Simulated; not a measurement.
# P2La2, r2SCAN: a self-consistent calculation at fixed positions

Program: an electronic-structure code (development build), plane waves with its own PAW datasets. The cell is strained, with displaced atoms. It was generated, and needn't be a real material.

## Input

Lengths are in Å, energies in eV and positions fractional. Keys for the starting density, mixing and convergence are left out.

```yaml
crystal:
  lattice:
    - [-3.020241, -0.00713, 3.002323]
    - [3.030287, 0.002978, 3.01237]
    - [0.010107, 6.028781, -0.004152]
  atoms:
    - { symbol: P, position: [0.023896, 0.965099, 0.508652] }
    - { symbol: P, position: [0.499782, 0.521908, 0.019259] }
    - { symbol: La, position: [0.013123, 0.015675, 0.988272] }
    - { symbol: La, position: [0.488546, 0.511592, 0.481507] }
kpoints:
  mp_grid: { grid: [4, 4, 3], shift: [0.5, 0.0, 0.5] }
magnetization:
  spin_polarized: false
scf:
  occupations: { method: fermi_dirac }
  lower_state_search: "off"
hamiltonian:
  pseudopotentials: { kind: paw }
  xc: r2scan
basis:
  ecutwfc: 500
```

## Result

- Free energy: -14054.7339 eV per cell, -3513.6835 eV per atom (its zero depends on the PAW datasets)
- Energy extrapolated to zero smearing: -14054.7334 eV per cell
- Valence electrons: 32
- k-points at the start of the run: 24
- Spin: not polarised

Electrons near each atom are the smooth valence density's integral over a sphere (radii in Å: P 1.39, La 1.40). The spheres may overlap, only waves up to 11 Å⁻¹ are summed, and the values aren't ionic charges.

| Atom | Electrons |
|---|---|
| P 1 | 4.60 |
| P 2 | 4.60 |
| La 3 | 8.16 |
| La 4 | 8.20 |

Long-wave Fourier components of the smooth valence density, as its integral over the cell times exp(-iG·r), in electrons:

| h k l | d, Å | Re | Im |
|---|---|---|---|
| 0 0 1 | 6.029 | -0.01 | -0.63 |
| 0 1 0 | 4.273 | -0.08 | 1.03 |
| 1 0 0 | 4.258 | -0.06 | -1.49 |
| 0 1 1 | 3.488 | 5.13 | 0.34 |
| 1 0 -1 | 3.484 | 4.98 | -1.08 |
| 0 1 -1 | 3.484 | 4.94 | -2.47 |
| 1 0 1 | 3.473 | 4.98 | 1.72 |
| 1 -1 0 | 3.025 | 11.7 | 0.19 |
| 0 0 2 | 3.014 | 11.6 | 0.77 |
| 1 1 0 | 3.007 | 11.7 | -0.84 |
| 1 -1 -1 | 2.708 | 0.04 | 0.56 |
| 1 -1 1 | 2.700 | 0.23 | 0.09 |
| 1 1 -1 | 2.693 | -0.09 | -0.62 |
| 1 1 1 | 2.690 | -0.05 | -1.08 |

This state isn't known to be the ground state.
